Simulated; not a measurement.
# Ca5F10, r2SCAN: a self-consistent calculation at fixed positions

Program: an electronic-structure code (development build), plane waves with its own PAW datasets. The cell is a slab in vacuum. It was generated, and needn't be a real material.

## Input

Lengths are in Å, energies in eV and positions fractional. Keys for the starting density, mixing and convergence are left out.

```yaml
crystal:
  lattice:
    - [3.704339, 0.0, 0.0]
    - [1.928715, 3.3757, 0.0]
    - [0.0, 0.0, 32.179625]
  atoms:
    - { symbol: Ca, position: [0.176972, 0.181962, 0.053665] }
    - { symbol: Ca, position: [0.455279, 0.5683, 0.157409] }
    - { symbol: Ca, position: [0.797361, 0.893978, 0.260419] }
    - { symbol: Ca, position: [0.133017, 0.273332, 0.361678] }
    - { symbol: Ca, position: [0.506907, 0.675467, 0.45567] }
    - { symbol: F, position: [0.474896, 0.554985, 0.076616] }
    - { symbol: F, position: [0.901726, 0.851369, 0.177259] }
    - { symbol: F, position: [0.172271, 0.259277, 0.277192] }
    - { symbol: F, position: [0.468818, 0.648704, 0.381024] }
    - { symbol: F, position: [0.801734, 0.029283, 0.481858] }
    - { symbol: F, position: [0.856426, 0.85198, 0.022956] }
    - { symbol: F, position: [0.223434, 0.195718, 0.128855] }
    - { symbol: F, position: [0.458384, 0.566954, 0.222898] }
    - { symbol: F, position: [0.85728, 0.983223, 0.327593] }
    - { symbol: F, position: [0.219464, 0.222205, 0.434393] }
kpoints:
  mp_grid: { grid: [6, 5, 1], shift: [0.0, 0.5, 0.0] }
magnetization:
  spin_polarized: false
scf:
  occupations: { method: fermi_dirac }
  lower_state_search: "off"
hamiltonian:
  pseudopotentials: { kind: paw }
  xc: r2scan
basis:
  ecutwfc: 500
```

## Result

- Free energy: -17236.6064 eV per cell, -1149.1071 eV per atom (its zero depends on the PAW datasets)
- Energy extrapolated to zero smearing: -17236.5995 eV per cell
- Valence electrons: 120
- k-points at the start of the run: 16
- Spin: not polarised

Electrons near each atom are the smooth valence density's integral over a sphere (radii in Å: Ca 1.40, F 0.96). The spheres may overlap, only waves up to 11 Å⁻¹ are summed, and the values aren't ionic charges.

| Atom | Electrons |
|---|---|
| Ca 1 | 8.44 |
| Ca 2 | 8.93 |
| Ca 3 | 8.57 |
| Ca 4 | 8.56 |
| Ca 5 | 8.66 |
| F 6 | 6.76 |
| F 7 | 6.82 |
| F 8 | 6.78 |
| F 9 | 6.78 |
| F 10 | 6.74 |
| F 11 | 6.72 |
| F 12 | 6.77 |
| F 13 | 6.77 |
| F 14 | 6.77 |
| F 15 | 6.81 |

Long-wave Fourier components of the smooth valence density, as its integral over the cell times exp(-iG·r), in electrons:

| h k l | d, Å | Re | Im |
|---|---|---|---|
| 0 0 1 | 32.180 | -2.36 | -75.6 |
| 0 0 2 | 16.090 | 1.82 | 0.08 |
| 0 0 3 | 10.726 | -3.18 | -26.4 |
| 0 0 4 | 8.045 | 1.75 | 2.25 |
| 0 0 5 | 6.436 | -0.49 | -17.3 |
| 0 0 6 | 5.363 | 2.71 | 0.17 |
| 0 0 7 | 4.597 | -0.89 | -17.3 |
| 0 0 8 | 4.022 | 0.60 | -3.07 |
| 0 0 9 | 3.575 | -10.7 | -24.3 |
| 0 1 0 | 3.376 | 5.05 | 1.07 |
| 0 1 1 | 3.357 | -3.41 | 3.15 |
| 0 1 -1 | 3.357 | -4.72 | 3.64 |
| 0 1 2 | 3.304 | 8.10 | 3.63 |
| 0 1 -2 | 3.304 | -1.26 | -7.81 |

This state isn't known to be the ground state.
